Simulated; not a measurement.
# PbPd2C2, a composed functional: a self-consistent calculation at fixed positions

Program: an electronic-structure code (development build), plane waves with its own PAW datasets. The cell is a crystal's, with a point defect. It was generated, and needn't be a real material.

## Input

Lengths are in Å, energies in eV and positions fractional. Keys for the starting density, mixing and convergence are left out.

```yaml
crystal:
  lattice:
    - [-3.032422, 0.071384, 3.099632]
    - [3.028947, -0.040102, 3.096157]
    - [-0.111486, 6.14213, 0.031282]
  atoms:
    - { symbol: Pb, position: [0.014062, 0.045617, 0.029513] }
    - { symbol: Pd, position: [0.997538, 0.459549, 0.272579] }
    - { symbol: Pd, position: [0.50977, 0.032572, 0.74092] }
    - { symbol: C, position: [0.991198, 0.020448, 0.487023] }
    - { symbol: C, position: [0.494672, 0.439954, 0.015322] }
kpoints:
  mp_grid: { grid: [3, 3, 2], shift: [0, 0, 0] }
magnetization:
  spin_polarized: false
scf:
  occupations: { method: fermi_dirac }
hamiltonian:
  pseudopotentials: { kind: paw }
  xc:
    exchange: pbe
    correlation: pbe
    exx: { coeff: 0.226, omega: 0.302 }
basis:
  ecutwfc: 420
```

## Result

The hybrid ran on the mesh above. Its free energy and density were then corrected to a 4×4×3 mesh, by adding the change that a PBE run showed between the two meshes.

- Free energy: -26349.5035 eV per cell, -5269.9007 eV per atom (its zero depends on the PAW datasets)
- Valence electrons: 58
- k-points at the start of the run: 10
- Spin: not polarised

Electrons near each atom are the smooth valence density's integral over a sphere (radii in Å: Pb 1.40, Pd 1.40, C 1.06). The spheres may overlap, only waves up to 11 Å⁻¹ are summed, and the values aren't ionic charges.

| Atom | Electrons |
|---|---|
| Pb 1 | 12.14 |
| Pd 2 | 17.29 |
| Pd 3 | 17.04 |
| C 4 | 3.06 |
| C 5 | 3.06 |

Long-wave Fourier components of the smooth valence density, as its integral over the cell times exp(-iG·r), in electrons:

| h k l | d, Å | Re | Im |
|---|---|---|---|
| 0 0 1 | 6.139 | 8.29 | -2.63 |
| 1 0 0 | 4.333 | 9.93 | 0.29 |
| 0 1 0 | 4.330 | 9.89 | -10.9 |
| 1 0 1 | 3.597 | 1.50 | -28.7 |
| 0 1 -1 | 3.570 | 5.52 | -26.3 |
| 0 1 1 | 3.507 | 3.04 | 21.3 |
| 1 0 -1 | 3.486 | 2.93 | 26.2 |
| 1 1 0 | 3.098 | -11.5 | -2.14 |
| 0 0 2 | 3.069 | -11.7 | -0.84 |
| 1 -1 0 | 3.029 | -11.4 | 2.26 |
| 1 1 1 | 2.777 | 1.84 | -2.98 |
| 1 -1 1 | 2.757 | 13.0 | -1.76 |
| 1 1 -1 | 2.754 | 14.3 | 0.24 |
| 1 -1 -1 | 2.678 | 3.90 | 1.89 |

This state isn't known to be the ground state.
